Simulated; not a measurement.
# PrO3H3, r2SCAN: a self-consistent calculation at fixed positions

Program: an electronic-structure code (development build), plane waves with its own PAW datasets. The system is an isolated atom, molecule or cluster in a periodic box.

## Input

Lengths are in Å, energies in eV and positions fractional. Keys for the starting density, mixing and convergence are left out.

```yaml
crystal:
  lattice:
    - [11.055002, 0.0, 0.0]
    - [0.0, 10.728403, 0.0]
    - [0.0, 0.0, 10.270457]
  atoms:
    - { symbol: Pr, position: [0.387067173, 0.40170673, 0.636455222] }
    - { symbol: O, position: [0.32613594, 0.336064316, 0.425448203] }
    - { symbol: H, position: [0.372202628, 0.361606388, 0.351048988] }
    - { symbol: O, position: [0.393784704, 0.637803198, 0.648951012] }
    - { symbol: H, position: [0.444956014, 0.663935684, 0.567348066] }
    - { symbol: O, position: [0.628585453, 0.340295489, 0.645651723] }
    - { symbol: H, position: [0.67386406, 0.376680547, 0.568898582] }
kpoints:
  mp_grid: { grid: [1, 1, 1], shift: [0.0, 0.0, 0.0] }
magnetization:
  spin_polarized: false
scf:
  occupations: { method: fermi_dirac, width: 0.014 }
  lower_state_search: standard
hamiltonian:
  pseudopotentials: { kind: paw }
  xc: r2scan
basis:
  ecutwfc: 500
```

## Result

- Free energy: -8699.8309 eV per cell, -1242.8330 eV per atom (its zero depends on the PAW datasets)
- Energy extrapolated to zero smearing: -8699.8280 eV per cell
- Valence electrons: 34
- k-points at the start of the run: 1
- Spin: not polarised

Electrons near each atom are the smooth valence density's integral over a sphere (radii in Å: Pr 1.40, O 0.95, H 0.66). The spheres may overlap, only waves up to 11 Å⁻¹ are summed, and the values aren't ionic charges.

| Atom | Electrons |
|---|---|
| Pr 1 | 10.23 |
| O 2 | 5.78 |
| H 3 | 1.07 |
| O 4 | 5.66 |
| H 5 | 0.87 |
| O 6 | 5.67 |
| H 7 | 0.95 |

Long-wave Fourier components of the smooth valence density, as its integral over the cell times exp(-iG·r), in electrons:

| h k l | d, Å | Re | Im |
|---|---|---|---|
| 1 0 0 | 11.055 | -22.5 | -12.2 |
| 0 1 0 | 10.728 | -21.3 | -12.8 |
| 0 0 1 | 10.271 | -22.5 | 15.7 |
| 1 1 0 | 7.699 | 12.8 | 15.4 |
| 1 -1 0 | 7.699 | 15.9 | 1.43 |
| 1 0 1 | 7.524 | 15.9 | -3.19 |
| 1 0 -1 | 7.524 | 13.2 | 21.0 |
| 0 1 1 | 7.419 | 15.8 | -1.48 |
| 0 1 -1 | 7.419 | 12.1 | 20.2 |
| 1 1 1 | 6.160 | -10.8 | 2.69 |
| 1 1 -1 | 6.160 | -3.10 | -24.2 |
| 1 -1 1 | 6.160 | -12.1 | 2.12 |
| 1 -1 -1 | 6.160 | -10.7 | -3.89 |
| 2 0 0 | 5.527 | -0.74 | 14.3 |

This state isn't known to be the ground state.
